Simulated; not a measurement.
# Nd2Fe2Si4, a composed functional: a self-consistent calculation at fixed positions

Program: an electronic-structure code (development build), plane waves with its own PAW datasets. The cell matches entry 1008443 of the Crystallography Open Database, at 1.041 times its volume per atom.

## Input

Lengths are in Å, energies in eV and positions fractional. Keys for the starting density, mixing and convergence are left out.

```yaml
crystal:
  lattice:
    - [2.06342088, 8.56177781, 0.0]
    - [2.06342088, -8.56177781, 0.0]
    - [0.0, 0.0, -4.0498182]
  atoms:
    - { symbol: Nd, position: [0.1035, 0.8965, 0.75] }
    - { symbol: Nd, position: [0.8965, 0.1035, 0.25] }
    - { symbol: Fe, position: [0.7503, 0.2497, 0.75] }
    - { symbol: Fe, position: [0.2497, 0.7503, 0.25] }
    - { symbol: Si, position: [0.461, 0.539, 0.75] }
    - { symbol: Si, position: [0.539, 0.461, 0.25] }
    - { symbol: Si, position: [0.319, 0.681, 0.75] }
    - { symbol: Si, position: [0.681, 0.319, 0.25] }
kpoints:
  mp_grid: { grid: [5, 5, 5], shift: [0.0, 0.0, 0.5] }
magnetization:
  spin_polarized: false
scf:
  occupations: { method: fermi_dirac, width: 0.0203 }
  lower_state_search: "off"
hamiltonian:
  pseudopotentials: { kind: paw }
  xc: { exchange: { slater: 0.88, rpw86: 0.12 }, correlation: pbesol }
basis:
  ecutwfc: 420
```

## Result

- Free energy: -25485.3898 eV per cell, -3185.6737 eV per atom (its zero depends on the PAW datasets)
- Energy extrapolated to zero smearing: -25485.3527 eV per cell
- Valence electrons: 76
- k-points at the start of the run: 27
- Spin: not polarised

Electrons near each atom are the smooth valence density's integral over a sphere (radii in Å: Nd 1.40, Fe 1.40, Si 1.40). The spheres may overlap, only waves up to 11 Å⁻¹ are summed, and the values aren't ionic charges.

| Atom | Electrons |
|---|---|
| Nd 1 | 11.53 |
| Nd 2 | 11.53 |
| Fe 3 | 15.90 |
| Fe 4 | 15.90 |
| Si 5 | 3.46 |
| Si 6 | 3.46 |
| Si 7 | 3.66 |
| Si 8 | 3.66 |

Long-wave Fourier components of the smooth valence density, as its integral over the cell times exp(-iG·r), in electrons:

| h k l | d, Å | Re | Im |
|---|---|---|---|
| 1 -1 0 | 8.562 | -22.3 | 0.00 |
| 2 -2 0 | 4.281 | 12.7 | 0.00 |
| 0 1 0 | 4.012 | 8.69 | 0.00 |
| 1 0 0 | 4.012 | 8.69 | 0.00 |
| 1 -1 1 | 3.661 | 11.4 | 0.00 |
| 1 -1 -1 | 3.661 | -11.4 | 0.00 |
| 1 -2 0 | 3.344 | -4.95 | 0.00 |
| 2 -1 0 | 3.344 | -4.95 | 0.00 |
| 2 -2 1 | 2.942 | 6.95 | 0.00 |
| 2 -2 -1 | 2.942 | -6.95 | 0.00 |
| 3 -3 0 | 2.854 | -29.2 | 0.00 |
| 0 1 1 | 2.850 | 12.8 | 0.00 |
| 0 1 -1 | 2.850 | -12.8 | 0.00 |
| 1 0 1 | 2.850 | -12.8 | 0.00 |

This state isn't known to be the ground state.
